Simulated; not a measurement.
# Ni2S2, LDA: a self-consistent calculation at fixed positions

Program: an electronic-structure code (development build), plane waves with its own PAW datasets. The cell is a known structure type with other elements put in, at an estimated volume, with no exact symmetry. It was generated, and needn't be a real material.

## Input

Lengths are in Å, energies in eV and positions fractional. Keys for the starting density, mixing and convergence are left out.

```yaml
crystal:
  lattice:
    - [-0.002233, 3.270966, 3.266]
    - [3.273313, 0.002122, 3.261645]
    - [3.272855, 3.266152, 0.002581]
  atoms:
    - { symbol: Ni, position: [0.574197, 0.427432, 0.455242], spin: 1.3, spin_axis: [-0.04498, 0.50511, -0.86188] }
    - { symbol: Ni, position: [0.774328, 0.708886, 0.795929], spin: 1.3, spin_axis: [-0.57695, -0.71746, -0.39036] }
    - { symbol: S, position: [0.081624, 0.019751, 0.906532] }
    - { symbol: S, position: [0.287351, 0.241732, 0.169564] }
kpoints:
  mp_grid: { grid: [5, 5, 5], shift: [0.0, 0.0, 0.5] }
magnetization:
  noncollinear: true
  spin_orbit: false
scf:
  occupations: { method: gaussian, width: 0.0473 }
hamiltonian:
  pseudopotentials: { kind: paw }
  xc: lda
basis:
  ecutwfc: 420
```

## Result

The moments were held by a constraint that the input above leaves out: spin_locking {"lock_directions": true}.

- Free energy: -13281.7995 eV per cell, -3320.4499 eV per atom (its zero depends on the PAW datasets)
- Energy extrapolated to zero smearing: -13281.7976 eV per cell
- Valence electrons: 48
- k-points at the start of the run: 63
- Spin: spinor wavefunctions, with every site's spin moment under 0.01 μB

Electrons near each atom are the smooth valence density's integral over a sphere (radii in Å: Ni 1.38, S 1.32). The spheres may overlap, only waves up to 11 Å⁻¹ are summed, and the values aren't ionic charges.

| Atom | Electrons |
|---|---|
| Ni 1 | 17.08 |
| Ni 2 | 17.11 |
| S 3 | 4.96 |
| S 4 | 4.95 |

Long-wave Fourier components of the smooth valence density, as its integral over the cell times exp(-iG·r), in electrons:

| h k l | d, Å | Re | Im |
|---|---|---|---|
| 1 0 0 | 3.778 | -8.84 | 16.4 |
| 1 1 1 | 3.775 | -14.7 | -15.5 |
| 0 1 0 | 3.771 | -13.5 | 3.96 |
| 0 0 1 | 3.771 | -5.49 | 8.99 |
| 0 1 1 | 3.274 | -3.54 | 9.72 |
| 1 0 1 | 3.268 | 1.22 | 2.89 |
| 1 1 0 | 3.263 | -0.42 | -2.84 |
| 1 -1 0 | 2.314 | 20.3 | -14.9 |
| 1 1 2 | 2.312 | 22.5 | 2.52 |
| 1 0 -1 | 2.312 | 21.8 | -8.43 |
| 2 1 1 | 2.311 | 25.1 | -6.74 |
| 1 2 1 | 2.310 | 23.0 | 8.93 |
| 0 1 -1 | 2.306 | 23.6 | 6.71 |
| 1 -1 -1 | 1.974 | -4.04 | -0.71 |
